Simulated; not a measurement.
# In2Pt3, a composed functional: a self-consistent calculation at fixed positions

Program: an electronic-structure code (development build), plane waves with its own PAW datasets. The system is an isolated atom, molecule or cluster in a periodic box.

## Input

Lengths are in Å, energies in eV and positions fractional. Keys for the starting density, mixing and convergence are left out.

```yaml
crystal:
  lattice:
    - [12.657058, 0.0, 0.0]
    - [0.0, 10.165017, 0.0]
    - [0.0, 0.0, 13.346232]
  atoms:
    - { symbol: In, position: [0.457693726, 0.428489996, 0.473431319] }
    - { symbol: Pt, position: [0.655875158, 0.484969632, 0.506106869] }
    - { symbol: In, position: [0.545349548, 0.5289945, 0.673645106] }
    - { symbol: Pt, position: [0.344124842, 0.455951956, 0.632716379] }
    - { symbol: Pt, position: [0.391260035, 0.571510004, 0.326354894] }
kpoints:
  mp_grid: { grid: [1, 1, 1], shift: [0.0, 0.0, 0.0] }
magnetization:
  spin_polarized: false
scf:
  occupations: { method: fermi_dirac, width: 0.0426 }
  lower_state_search: "off"
hamiltonian:
  pseudopotentials: { kind: paw }
  xc:
    exchange: { pbe: { weight: 1.0, kappa: 0.942, mu: 0.1665 } }
    correlation: lda
basis:
  ecutwfc: 420
```

## Result

- Free energy: -48813.6394 eV per cell, -9762.7279 eV per atom (its zero depends on the PAW datasets)
- Energy extrapolated to zero smearing: -48813.6095 eV per cell
- Valence electrons: 80
- k-points at the start of the run: 1
- Spin: not polarised

Electrons near each atom are the smooth valence density's integral over a sphere (radii in Å: In 1.40, Pt 1.40). The spheres may overlap, only waves up to 11 Å⁻¹ are summed, and the values aren't ionic charges.

| Atom | Electrons |
|---|---|
| In 1 | 11.52 |
| Pt 2 | 16.79 |
| In 3 | 11.36 |
| Pt 4 | 16.80 |
| Pt 5 | 16.70 |

Long-wave Fourier components of the smooth valence density, as its integral over the cell times exp(-iG·r), in electrons:

| h k l | d, Å | Re | Im |
|---|---|---|---|
| 0 0 1 | 13.346 | -55.6 | 7.05 |
| 1 0 0 | 12.657 | -57.0 | -10.8 |
| 0 1 0 | 10.165 | -72.1 | -1.95 |
| 1 0 1 | 9.184 | 35.7 | -2.05 |
| 1 0 -1 | 9.184 | 41.9 | 5.87 |
| 0 1 1 | 8.087 | 57.5 | -2.35 |
| 0 1 -1 | 8.087 | 43.1 | 12.9 |
| 1 1 0 | 7.926 | 51.4 | 9.29 |
| 1 -1 0 | 7.926 | 51.1 | 7.91 |
| 1 1 1 | 6.814 | -36.1 | -6.82 |
| 1 1 -1 | 6.814 | -32.4 | -2.26 |
| 1 -1 1 | 6.814 | -29.0 | 14.4 |
| 1 -1 -1 | 6.814 | -42.2 | -8.53 |
| 0 0 2 | 6.673 | 9.62 | -9.71 |

This state isn't known to be the ground state.
